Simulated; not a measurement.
# In4Pt, r2SCAN: a self-consistent calculation at fixed positions

Program: an electronic-structure code (development build), plane waves with its own PAW datasets. The system is an isolated atom, molecule or cluster in a periodic box.

## Input

Lengths are in Å, energies in eV and positions fractional. Keys for the starting density, mixing and convergence are left out.

```yaml
crystal:
  lattice:
    - [12.321742, 0.0, 0.0]
    - [0.0, 14.340225, 0.0]
    - [0.0, 0.0, 13.731988]
  atoms:
    - { symbol: In, position: [0.391772256, 0.596701647, 0.489847981], spin: 0.4 }
    - { symbol: Pt, position: [0.577405712, 0.492447068, 0.452523103], spin: 0.4 }
    - { symbol: In, position: [0.556649023, 0.331203103, 0.351706661], spin: 0.4 }
    - { symbol: In, position: [0.558867233, 0.519487903, 0.648293339], spin: 0.4 }
    - { symbol: In, position: [0.608227744, 0.668796897, 0.381205341], spin: 0.4 }
kpoints:
  mp_grid: { grid: [1, 1, 1], shift: [0.0, 0.0, 0.0] }
magnetization:
  spin_polarized: true
scf:
  occupations: { method: fermi_dirac }
hamiltonian:
  pseudopotentials: { kind: paw }
  xc: r2scan
basis:
  ecutwfc: 500
```

## Result

- Free energy: -34979.2802 eV per cell, -6995.8560 eV per atom (its zero depends on the PAW datasets)
- Energy extrapolated to zero smearing: -34979.2177 eV per cell
- Valence electrons: 70
- k-points at the start of the run: 1
- Spin: collinear
- Total spin moment of the cell: about 1.8 μB

Electrons near each atom are the smooth valence density's integral over a sphere (radii in Å: In 1.40, Pt 1.40). The spheres may overlap, only waves up to 11 Å⁻¹ are summed, and the values aren't ionic charges. The spin moments are the program's own, from other spheres that don't overlap.

| Atom | Electrons | Spin moment, μB |
|---|---|---|
| In 1 | 11.32 | 0.11 |
| Pt 2 | 16.96 | 0.04 |
| In 3 | 11.29 | 0.06 |
| In 4 | 11.30 | 0.08 |
| In 5 | 11.30 | 0.08 |

Long-wave Fourier components of the smooth valence density, as its integral over the cell times exp(-iG·r), in electrons:

| h k l | d, Å | Re | Im |
|---|---|---|---|
| 0 1 0 | 14.340 | -52.8 | 7.99 |
| 0 0 1 | 13.732 | -53.6 | -14.5 |
| 1 0 0 | 12.322 | -58.1 | 17.0 |
| 0 1 1 | 9.918 | 39.4 | -3.85 |
| 0 1 -1 | 9.918 | 43.8 | -13.3 |
| 1 1 0 | 9.346 | 45.4 | -16.2 |
| 1 -1 0 | 9.346 | 42.9 | -7.44 |
| 1 0 1 | 9.171 | 51.0 | 0.75 |
| 1 0 -1 | 9.171 | 37.2 | -22.1 |
| 1 1 1 | 7.726 | -35.5 | 10.6 |
| 1 1 -1 | 7.726 | -36.9 | 15.8 |
| 1 -1 1 | 7.726 | -38.6 | -1.89 |
| 1 -1 -1 | 7.726 | -27.1 | 6.37 |
| 0 2 0 | 7.170 | 19.7 | -12.2 |

This state isn't known to be the ground state.
